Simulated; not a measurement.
# Bi4Pr6, a composed functional: a self-consistent calculation at fixed positions

Program: an electronic-structure code (development build), plane waves with its own PAW datasets. The cell is a known structure type with other elements put in, at an estimated volume. It was generated, and needn't be a real material.

## Input

Lengths are in Å, energies in eV and positions fractional. Keys for the starting density, mixing and convergence are left out.

```yaml
crystal:
  lattice:
    - [7.367092, 0.0, 0.0]
    - [-3.683546, 6.380092, 0.0]
    - [-3.683546, 2.126692, 6.733629]
  atoms:
    - { symbol: Bi, position: [0.34751, 0.65249, 0.04253] }
    - { symbol: Bi, position: [0.15249, 0.84751, 0.45747] }
    - { symbol: Bi, position: [0.65249, 0.34751, 0.95747] }
    - { symbol: Bi, position: [0.84751, 0.15249, 0.54253] }
    - { symbol: Pr, position: [0.5557, 0.75, 0.75] }
    - { symbol: Pr, position: [0.25, 0.0557, 0.75] }
    - { symbol: Pr, position: [0.9443, 0.4443, 0.75] }
    - { symbol: Pr, position: [0.4443, 0.25, 0.25] }
    - { symbol: Pr, position: [0.75, 0.9443, 0.25] }
    - { symbol: Pr, position: [0.0557, 0.5557, 0.25] }
kpoints:
  mp_grid: { grid: [3, 3, 3], shift: [0.0, 0.0, 0.5] }
magnetization:
  spin_polarized: false
scf:
  occupations: { method: fermi_dirac, width: 0.0537 }
  lower_state_search: "off"
hamiltonian:
  pseudopotentials: { kind: paw }
  xc:
    exchange: { pbe: { weight: 1.0, kappa: 0.902, mu: 0.1065 } }
    correlation: { pbe: { weight: 1.0, beta: 0.0681 } }
basis:
  ecutwfc: 420
```

## Result

- Free energy: -89638.8676 eV per cell, -8963.8868 eV per atom (its zero depends on the PAW datasets)
- Energy extrapolated to zero smearing: -89638.3224 eV per cell
- Valence electrons: 138
- k-points at the start of the run: 6
- Spin: not polarised

Electrons near each atom are the smooth valence density's integral over a sphere (radii in Å: Bi 1.40, Pr 1.40). The spheres may overlap, only waves up to 11 Å⁻¹ are summed, and the values aren't ionic charges.

| Atom | Electrons |
|---|---|
| Bi 1 | 13.27 |
| Bi 2 | 13.27 |
| Bi 3 | 13.27 |
| Bi 4 | 13.27 |
| Pr 5 | 10.52 |
| Pr 6 | 10.52 |
| Pr 7 | 10.52 |
| Pr 8 | 10.52 |
| Pr 9 | 10.52 |
| Pr 10 | 10.52 |

Long-wave Fourier components of the smooth valence density, as its integral over the cell times exp(-iG·r), in electrons:

| h k l | d, Å | Re | Im |
|---|---|---|---|
| 0 1 1 | 5.394 | -22.6 | 0.00 |
| 1 0 -1 | 5.394 | -22.6 | 0.00 |
| 1 -1 0 | 5.394 | -22.6 | 0.00 |
| 1 0 1 | 3.960 | -26.6 | 0.00 |
| 1 -1 -2 | 3.960 | -26.6 | 0.00 |
| 0 1 -1 | 3.960 | -26.6 | 0.00 |
| 2 -1 -1 | 3.683 | 17.8 | 0.00 |
| 1 1 0 | 3.683 | 17.8 | 0.00 |
| 1 -2 -1 | 3.683 | 17.8 | 0.00 |
| 0 0 2 | 3.367 | -8.20 | 0.00 |
| 1 1 1 | 3.232 | 30.9 | 0.00 |
| 1 1 -1 | 3.232 | -30.9 | 0.00 |
| 1 -2 0 | 3.232 | 30.9 | 0.00 |
| 1 -2 -2 | 3.232 | -30.9 | 0.00 |

This state isn't known to be the ground state.
